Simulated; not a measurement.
# Se4Mo2, a composed functional: a self-consistent calculation at fixed positions

Program: an electronic-structure code (development build), plane waves with its own PAW datasets. The cell is a known structure type with other elements put in, at an estimated volume. It was generated, and needn't be a real material.

## Input

Lengths are in Å, energies in eV and positions fractional. Keys for the starting density, mixing and convergence are left out.

```yaml
crystal:
  lattice:
    - [3.907722, 0.0, 0.0]
    - [0.0, 3.907722, 0.0]
    - [0.0, 0.0, 7.984307]
  atoms:
    - { symbol: Se, position: [0.0, 0.0, 0.0] }
    - { symbol: Se, position: [0.5, 0.5, 0.0] }
    - { symbol: Se, position: [0.5, 0.0, 0.63] }
    - { symbol: Se, position: [0.0, 0.5, 0.37] }
    - { symbol: Mo, position: [0.5, 0.0, 0.27] }
    - { symbol: Mo, position: [0.0, 0.5, 0.73] }
kpoints:
  mp_grid: { grid: [5, 5, 3], shift: [0.0, 0.0, 0.0] }
magnetization:
  spin_polarized: false
scf:
  occupations: { method: methfessel_paxton, width: 0.0261 }
  lower_state_search: "off"
hamiltonian:
  pseudopotentials: { kind: paw }
  xc: { exchange: { rpw86: 0.42, pbe: 0.58 }, correlation: pbesol }
basis:
  ecutwfc: 420
```

## Result

- Free energy: -31917.6154 eV per cell, -5319.6026 eV per atom (its zero depends on the PAW datasets)
- Energy extrapolated to zero smearing: -31917.6154 eV per cell
- Valence electrons: 92
- k-points at the start of the run: 12
- Spin: not polarised

Electrons near each atom are the smooth valence density's integral over a sphere (radii in Å: Se 1.40, Mo 1.40). The spheres may overlap, only waves up to 11 Å⁻¹ are summed, and the values aren't ionic charges.

| Atom | Electrons |
|---|---|
| Se 1 | 14.99 |
| Se 2 | 14.99 |
| Se 3 | 14.96 |
| Se 4 | 14.96 |
| Mo 5 | 12.24 |
| Mo 6 | 12.24 |

Long-wave Fourier components of the smooth valence density, as its integral over the cell times exp(-iG·r), in electrons:

| h k l | d, Å | Re | Im |
|---|---|---|---|
| 0 0 1 | 7.984 | 6.20 | 0.00 |
| 0 0 2 | 3.992 | 4.74 | 0.00 |
| 0 1 1 | 3.510 | 0.00 | -0.23 |
| 0 1 -1 | 3.510 | 0.00 | 0.23 |
| 1 0 1 | 3.510 | 0.00 | 0.23 |
| 1 0 -1 | 3.510 | 0.00 | -0.23 |
| 0 1 2 | 2.792 | 0.00 | -17.2 |
| 0 1 -2 | 2.792 | 0.00 | 17.2 |
| 1 0 2 | 2.792 | 0.00 | 17.2 |
| 1 0 -2 | 2.792 | 0.00 | -17.2 |
| 1 1 0 | 2.763 | -14.0 | 0.00 |
| 1 -1 0 | 2.763 | -14.0 | 0.00 |
| 0 0 3 | 2.661 | 40.2 | 0.00 |
| 1 1 1 | 2.611 | 34.9 | 0.00 |

This state isn't known to be the ground state.
